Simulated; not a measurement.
# Pt4Ba2Hg8, a composed functional: a self-consistent calculation at fixed positions

Program: an electronic-structure code (development build), plane waves with its own PAW datasets. The cell is a known structure type with other elements put in, at an estimated volume. It was generated, and needn't be a real material.

## Input

Lengths are in Å, energies in eV and positions fractional. Keys for the starting density, mixing and convergence are left out.

```yaml
crystal:
  lattice:
    - [8.423964, 0.0, 0.0]
    - [0.0, 8.423964, 0.0]
    - [0.0, 0.0, 4.490151]
  atoms:
    - { symbol: Pt, position: [0.27762, 0.27762, 0.0] }
    - { symbol: Pt, position: [0.22238, 0.77762, 0.5] }
    - { symbol: Pt, position: [0.72238, 0.72238, 0.0] }
    - { symbol: Pt, position: [0.77762, 0.22238, 0.5] }
    - { symbol: Ba, position: [0.0, 0.0, 0.0] }
    - { symbol: Ba, position: [0.5, 0.5, 0.5] }
    - { symbol: Hg, position: [0.84349, 0.4097, 0.0] }
    - { symbol: Hg, position: [0.0903, 0.34349, 0.5] }
    - { symbol: Hg, position: [0.15651, 0.5903, 0.0] }
    - { symbol: Hg, position: [0.9097, 0.65651, 0.5] }
    - { symbol: Hg, position: [0.34349, 0.0903, 0.5] }
    - { symbol: Hg, position: [0.5903, 0.15651, 0.0] }
    - { symbol: Hg, position: [0.65651, 0.9097, 0.5] }
    - { symbol: Hg, position: [0.4097, 0.84349, 0.0] }
kpoints:
  mp_grid: { grid: [2, 2, 4], shift: [0.0, 0.0, 0.5] }
magnetization:
  spin_polarized: false
scf:
  occupations: { method: fermi_dirac, width: 0.0353 }
  lower_state_search: "off"
hamiltonian:
  pseudopotentials: { kind: paw }
  xc: { exchange: r2scan, correlation: pbesol }
basis:
  ecutwfc: 500
```

## Result

- Free energy: -172892.4867 eV per cell, -12349.4633 eV per atom (its zero depends on the PAW datasets)
- Energy extrapolated to zero smearing: -172892.4731 eV per cell
- Valence electrons: 252
- k-points at the start of the run: 6
- Spin: not polarised

Electrons near each atom are the smooth valence density's integral over a sphere (radii in Å: Pt 1.40, Ba 1.40, Hg 1.40). The spheres may overlap, only waves up to 11 Å⁻¹ are summed, and the values aren't ionic charges.

| Atom | Electrons |
|---|---|
| Pt 1 | 17.02 |
| Pt 2 | 17.02 |
| Pt 3 | 17.02 |
| Pt 4 | 17.02 |
| Ba 5 | 7.36 |
| Ba 6 | 7.36 |
| Hg 7 | 18.66 |
| Hg 8 | 18.66 |
| Hg 9 | 18.66 |
| Hg 10 | 18.66 |
| Hg 11 | 18.66 |
| Hg 12 | 18.66 |
| Hg 13 | 18.66 |
| Hg 14 | 18.66 |

Long-wave Fourier components of the smooth valence density, as its integral over the cell times exp(-iG·r), in electrons:

| h k l | d, Å | Re | Im |
|---|---|---|---|
| 1 1 0 | 5.957 | -49.2 | 0.00 |
| 1 -1 0 | 5.957 | -49.2 | 0.00 |
| 0 2 0 | 4.212 | -39.2 | 0.00 |
| 2 0 0 | 4.212 | -39.2 | 0.00 |
| 0 1 1 | 3.962 | -16.5 | 0.00 |
| 0 1 -1 | 3.962 | -16.5 | 0.00 |
| 1 0 1 | 3.962 | -16.5 | 0.00 |
| 1 0 -1 | 3.962 | -16.5 | 0.00 |
| 1 2 0 | 3.767 | 2.40 | 0.00 |
| 1 -2 0 | 3.767 | -2.40 | 0.00 |
| 2 1 0 | 3.767 | 2.40 | 0.00 |
| 2 -1 0 | 3.767 | -2.40 | 0.00 |
| 1 1 1 | 3.586 | 1.95 | 0.00 |
| 1 1 -1 | 3.586 | 1.95 | 0.00 |

This state isn't known to be the ground state.
